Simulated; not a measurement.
# BiAgCs2O6, PBE: a self-consistent calculation at fixed positions

Program: an electronic-structure code (development build), plane waves with its own PAW datasets. The cell is disordered. It was generated, and needn't be a real material.

## Input

Lengths are in Å, energies in eV and positions fractional. Keys for the starting density, mixing and convergence are left out.

```yaml
crystal:
  lattice:
    - [5.153581, 0.673827, 1.544531]
    - [-1.645472, 6.43789, -0.250425]
    - [0.818697, 0.044147, 6.765818]
  atoms:
    - { symbol: Bi, position: [0.720543, 0.492026, 0.640526] }
    - { symbol: Ag, position: [0.928563, 0.205772, 0.028691] }
    - { symbol: Cs, position: [0.438268, 0.009525, 0.531673] }
    - { symbol: Cs, position: [0.108368, 0.721005, 0.119151] }
    - { symbol: O, position: [0.160539, 0.373788, 0.521001] }
    - { symbol: O, position: [0.577228, 0.450913, 0.271847] }
    - { symbol: O, position: [0.685766, 0.827136, 0.797461] }
    - { symbol: O, position: [0.86842, 0.165953, 0.698312] }
    - { symbol: O, position: [0.554689, 0.067354, 0.941671] }
    - { symbol: O, position: [0.035548, 0.152638, 0.380867] }
kpoints:
  mp_grid: { grid: [4, 3, 3], shift: [0.5, 0.0, 0.5] }
magnetization:
  spin_polarized: false
scf:
  occupations: { method: fermi_dirac, width: 0.0673 }
  lower_state_search: "off"
hamiltonian:
  pseudopotentials: { kind: paw }
  xc: pbe
basis:
  ecutwfc: 420
```

## Result

- Free energy: -34716.0011 eV per cell, -3471.6001 eV per atom (its zero depends on the PAW datasets)
- Energy extrapolated to zero smearing: -34715.9416 eV per cell
- Valence electrons: 88
- k-points at the start of the run: 18
- Spin: not polarised

Electrons near each atom are the smooth valence density's integral over a sphere (radii in Å: Bi 1.40, Ag 1.40, Cs 1.40, O 0.95). The spheres may overlap, only waves up to 11 Å⁻¹ are summed, and the values aren't ionic charges.

| Atom | Electrons |
|---|---|
| Bi 1 | 12.53 |
| Ag 2 | 17.78 |
| Cs 3 | 6.71 |
| Cs 4 | 6.69 |
| O 5 | 5.27 |
| O 6 | 5.29 |
| O 7 | 5.37 |
| O 8 | 5.30 |
| O 9 | 5.29 |
| O 10 | 5.29 |

Long-wave Fourier components of the smooth valence density, as its integral over the cell times exp(-iG·r), in electrons:

| h k l | d, Å | Re | Im |
|---|---|---|---|
| 0 1 0 | 6.596 | 2.27 | -23.5 |
| 0 0 1 | 6.253 | 1.84 | 7.22 |
| 1 0 0 | 4.944 | 11.0 | 19.9 |
| 1 0 1 | 4.939 | -4.72 | -0.83 |
| 0 1 -1 | 4.565 | 13.8 | -4.18 |
| 0 1 1 | 4.511 | 9.27 | -0.55 |
| 1 -1 1 | 4.203 | -11.1 | 10.3 |
| 1 -1 0 | 4.185 | -3.88 | 12.5 |
| 1 1 0 | 3.761 | 8.01 | -19.4 |
| 1 1 1 | 3.744 | 13.1 | -5.18 |
| 0 2 0 | 3.298 | -2.39 | -8.59 |
| 1 0 -1 | 3.297 | 20.0 | 10.8 |
| 1 0 2 | 3.292 | 16.9 | -15.8 |
| 0 0 2 | 3.126 | 9.97 | -9.79 |

This state isn't known to be the ground state.
